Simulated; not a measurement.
# Al2K2S4, r2SCAN: a self-consistent calculation at fixed positions

Program: an electronic-structure code (development build), plane waves with its own PAW datasets. The cell is a slab in vacuum. It was generated, and needn't be a real material.

## Input

Lengths are in Å, energies in eV and positions fractional. Keys for the starting density, mixing and convergence are left out.

```yaml
crystal:
  lattice:
    - [6.71527, 0.0, 0.0]
    - [1.439276, 5.336503, 0.0]
    - [0.0, 0.0, 18.45799972]
  atoms:
    - { symbol: Al, position: [0.265384, 0.950024, 0.49719138] }
    - { symbol: Al, position: [0.249072, 0.444637, 0.49996309] }
    - { symbol: K, position: [0.718189, 0.094638, 0.60871787] }
    - { symbol: K, position: [0.790585, 0.307679, 0.39128214] }
    - { symbol: S, position: [0.184116, 0.229385, 0.59167754] }
    - { symbol: S, position: [0.986165, 0.779332, 0.47115703] }
    - { symbol: S, position: [0.313684, 0.18445, 0.40784741] }
    - { symbol: S, position: [0.52321, 0.639029, 0.52445189] }
kpoints:
  mp_grid: { grid: [3, 4, 1], shift: [0.5, 0.5, 0.0] }
magnetization:
  spin_polarized: false
scf:
  occupations: { method: fermi_dirac }
hamiltonian:
  pseudopotentials: { kind: paw }
  xc: r2scan
basis:
  ecutwfc: 500
```

## Result

- Free energy: -7799.8903 eV per cell, -974.9863 eV per atom (its zero depends on the PAW datasets)
- Energy extrapolated to zero smearing: -7799.8903 eV per cell
- Valence electrons: 48
- k-points at the start of the run: 6
- Spin: not polarised

Electrons near each atom are the smooth valence density's integral over a sphere (radii in Å: Al 1.40, K 1.40, S 1.32). The spheres may overlap, only waves up to 11 Å⁻¹ are summed, and the values aren't ionic charges.

| Atom | Electrons |
|---|---|
| Al 1 | 2.69 |
| Al 2 | 2.63 |
| K 3 | 7.79 |
| K 4 | 7.80 |
| S 5 | 5.47 |
| S 6 | 5.43 |
| S 7 | 5.52 |
| S 8 | 5.46 |

Long-wave Fourier components of the smooth valence density, as its integral over the cell times exp(-iG·r), in electrons:

| h k l | d, Å | Re | Im |
|---|---|---|---|
| 0 0 1 | 18.458 | -41.0 | -0.23 |
| 0 0 2 | 9.229 | 23.6 | 0.39 |
| 1 0 0 | 6.484 | 0.35 | 2.13 |
| 0 0 3 | 6.153 | -4.31 | -0.47 |
| 1 0 1 | 6.117 | -0.36 | -2.28 |
| 1 0 -1 | 6.117 | -0.09 | 0.92 |
| 0 1 0 | 5.337 | 3.70 | -11.3 |
| 1 0 2 | 5.305 | 0.15 | 0.03 |
| 1 0 -2 | 5.305 | -0.30 | -5.60 |
| 0 1 1 | 5.127 | -3.67 | 11.3 |
| 0 1 -1 | 5.127 | -1.38 | 3.73 |
| 1 1 0 | 4.775 | 2.29 | 0.52 |
| 1 1 1 | 4.623 | -5.52 | -1.54 |
| 1 1 -1 | 4.623 | 1.82 | 0.80 |

This state isn't known to be the ground state.
